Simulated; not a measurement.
# Se2S8Ag6, r2SCAN: a self-consistent calculation at fixed positions

Program: an electronic-structure code (development build), plane waves with its own PAW datasets. The cell is a known structure type with other elements put in, then strained and with its atoms displaced. It was generated, and needn't be a real material.

## Input

Lengths are in Å, energies in eV and positions fractional. Keys for the starting density, mixing and convergence are left out.

```yaml
crystal:
  lattice:
    - [7.846413, 0.098396, -0.107818]
    - [0.087952, 7.002931, -0.012197]
    - [-0.090763, -0.011487, 6.49982]
  atoms:
    - { symbol: Se, position: [0.001211, 0.786312, 0.017133] }
    - { symbol: Se, position: [0.518132, 0.195284, 0.496826] }
    - { symbol: S, position: [0.274265, 0.335372, 0.624155] }
    - { symbol: S, position: [0.235248, 0.662082, 0.076974] }
    - { symbol: S, position: [0.729842, 0.362759, 0.605196] }
    - { symbol: S, position: [0.759406, 0.666663, 0.086634] }
    - { symbol: S, position: [0.013125, 0.078476, 0.122713] }
    - { symbol: S, position: [0.499758, 0.911332, 0.649455] }
    - { symbol: Ag, position: [0.246021, 0.284596, 0.98664] }
    - { symbol: Ag, position: [0.256986, 0.687228, 0.492031] }
    - { symbol: Ag, position: [0.754263, 0.310833, 0.007157] }
    - { symbol: Ag, position: [0.734461, 0.672774, 0.501756] }
    - { symbol: S, position: [0.007215, 0.809658, 0.658681] }
    - { symbol: S, position: [0.489715, 0.200706, 0.159841] }
    - { symbol: Ag, position: [0.994315, 0.158463, 0.537792] }
    - { symbol: Ag, position: [0.511752, 0.868665, 0.055449] }
kpoints:
  mp_grid: { grid: [3, 3, 3], shift: [0.0, 0.0, 0.0] }
magnetization:
  spin_polarized: false
scf:
  occupations: { method: cold, width: 0.0439 }
  lower_state_search: "off"
hamiltonian:
  pseudopotentials: { kind: paw }
  xc: r2scan
basis:
  ecutwfc: 500
```

## Result

- Free energy: -63822.5430 eV per cell, -3988.9089 eV per atom (its zero depends on the PAW datasets)
- Energy extrapolated to zero smearing: -63822.5413 eV per cell
- Valence electrons: 194
- k-points at the start of the run: 14
- Spin: not polarised

Electrons near each atom are the smooth valence density's integral over a sphere (radii in Å: Se 1.40, S 1.32, Ag 1.40). The spheres may overlap, only waves up to 11 Å⁻¹ are summed, and the values aren't ionic charges.

| Atom | Electrons |
|---|---|
| Se 1 | 15.62 |
| Se 2 | 15.39 |
| S 3 | 5.37 |
| S 4 | 5.51 |
| S 5 | 5.55 |
| S 6 | 5.49 |
| S 7 | 5.41 |
| S 8 | 5.33 |
| Ag 9 | 18.21 |
| Ag 10 | 18.01 |
| Ag 11 | 18.02 |
| Ag 12 | 18.11 |
| S 13 | 5.39 |
| S 14 | 5.63 |
| Ag 15 | 17.98 |
| Ag 16 | 18.10 |

Long-wave Fourier components of the smooth valence density, as its integral over the cell times exp(-iG·r), in electrons:

| h k l | d, Å | Re | Im |
|---|---|---|---|
| 1 0 0 | 7.842 | -2.16 | 2.43 |
| 0 1 0 | 7.001 | 5.59 | -2.33 |
| 0 0 1 | 6.498 | 1.01 | -1.33 |
| 1 1 0 | 5.289 | -1.83 | -0.21 |
| 1 -1 0 | 5.159 | -2.35 | -6.34 |
| 1 0 -1 | 5.073 | -0.22 | -9.55 |
| 1 0 1 | 4.937 | 3.17 | 6.07 |
| 0 1 -1 | 4.770 | -2.77 | -2.89 |
| 0 1 1 | 4.756 | 12.3 | -7.70 |
| 1 1 -1 | 4.144 | -14.2 | 1.81 |
| 1 -1 -1 | 4.072 | -4.45 | -9.13 |
| 1 1 1 | 4.061 | -12.6 | 3.21 |
| 1 -1 1 | 4.009 | -6.34 | 1.22 |
| 2 0 0 | 3.921 | -5.00 | -6.12 |

This state isn't known to be the ground state.
